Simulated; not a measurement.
# Si4Be4La2, r2SCAN: a self-consistent calculation at fixed positions

Program: an electronic-structure code (development build), plane waves with its own PAW datasets. The cell is disordered. It was generated, and needn't be a real material.

## Input

Lengths are in Å, energies in eV and positions fractional. Keys for the starting density, mixing and convergence are left out.

```yaml
crystal:
  lattice:
    - [5.333849, -0.154982, -0.056911]
    - [1.184046, 6.164986, 0.446198]
    - [0.727539, 0.250083, 4.808855]
  atoms:
    - { symbol: Si, position: [0.991683, 0.928589, 0.150854] }
    - { symbol: Si, position: [0.979822, 0.568296, 0.368194] }
    - { symbol: Be, position: [0.862313, 0.997584, 0.708636] }
    - { symbol: Be, position: [0.709067, 0.31901, 0.680363] }
    - { symbol: Be, position: [0.579893, 0.040357, 0.064166] }
    - { symbol: Be, position: [0.617573, 0.407506, 0.077148] }
    - { symbol: La, position: [0.347847, 0.794406, 0.551506] }
    - { symbol: La, position: [0.154105, 0.328511, 0.9108] }
    - { symbol: Si, position: [0.764842, 0.688429, 0.875109] }
    - { symbol: Si, position: [0.40341, 0.232515, 0.396579] }
kpoints:
  mp_grid: { grid: [4, 3, 4], shift: [0.0, 0.0, 0.5] }
magnetization:
  spin_polarized: false
scf:
  occupations: { method: fermi_dirac }
  lower_state_search: "off"
hamiltonian:
  pseudopotentials: { kind: paw }
  xc: r2scan
basis:
  ecutwfc: 500
```

## Result

- Free energy: -15455.8937 eV per cell, -1545.5894 eV per atom (its zero depends on the PAW datasets)
- Energy extrapolated to zero smearing: -15455.8210 eV per cell
- Valence electrons: 46
- k-points at the start of the run: 24
- Spin: not polarised

Electrons near each atom are the smooth valence density's integral over a sphere (radii in Å: Si 1.40, Be 1.31, La 1.40). The spheres may overlap, only waves up to 11 Å⁻¹ are summed, and the values aren't ionic charges.

| Atom | Electrons |
|---|---|
| Si 1 | 3.51 |
| Si 2 | 3.44 |
| Be 3 | 2.18 |
| Be 4 | 2.02 |
| Be 5 | 2.13 |
| Be 6 | 2.29 |
| La 7 | 8.40 |
| La 8 | 8.57 |
| Si 9 | 3.63 |
| Si 10 | 3.65 |

Long-wave Fourier components of the smooth valence density, as its integral over the cell times exp(-iG·r), in electrons:

| h k l | d, Å | Re | Im |
|---|---|---|---|
| 0 1 0 | 6.161 | -1.37 | 0.29 |
| 1 0 0 | 5.233 | 1.64 | -6.99 |
| 0 0 1 | 4.783 | 0.27 | 3.80 |
| 1 1 0 | 4.300 | -3.95 | -1.73 |
| 0 1 1 | 4.040 | -2.14 | -8.74 |
| 1 0 1 | 3.755 | 6.51 | 2.89 |
| 1 -1 0 | 3.736 | -0.83 | 2.08 |
| 0 1 -1 | 3.562 | -2.43 | -5.59 |
| 1 1 1 | 3.542 | -2.74 | 1.38 |
| 1 0 -1 | 3.342 | 3.56 | 2.33 |
| 0 2 0 | 3.081 | -5.34 | 5.48 |
| 1 -1 1 | 2.951 | 2.59 | 2.10 |
| 1 -1 -1 | 2.938 | 9.57 | 1.75 |
| 1 1 -1 | 2.938 | -6.95 | 2.77 |

This state isn't known to be the ground state.
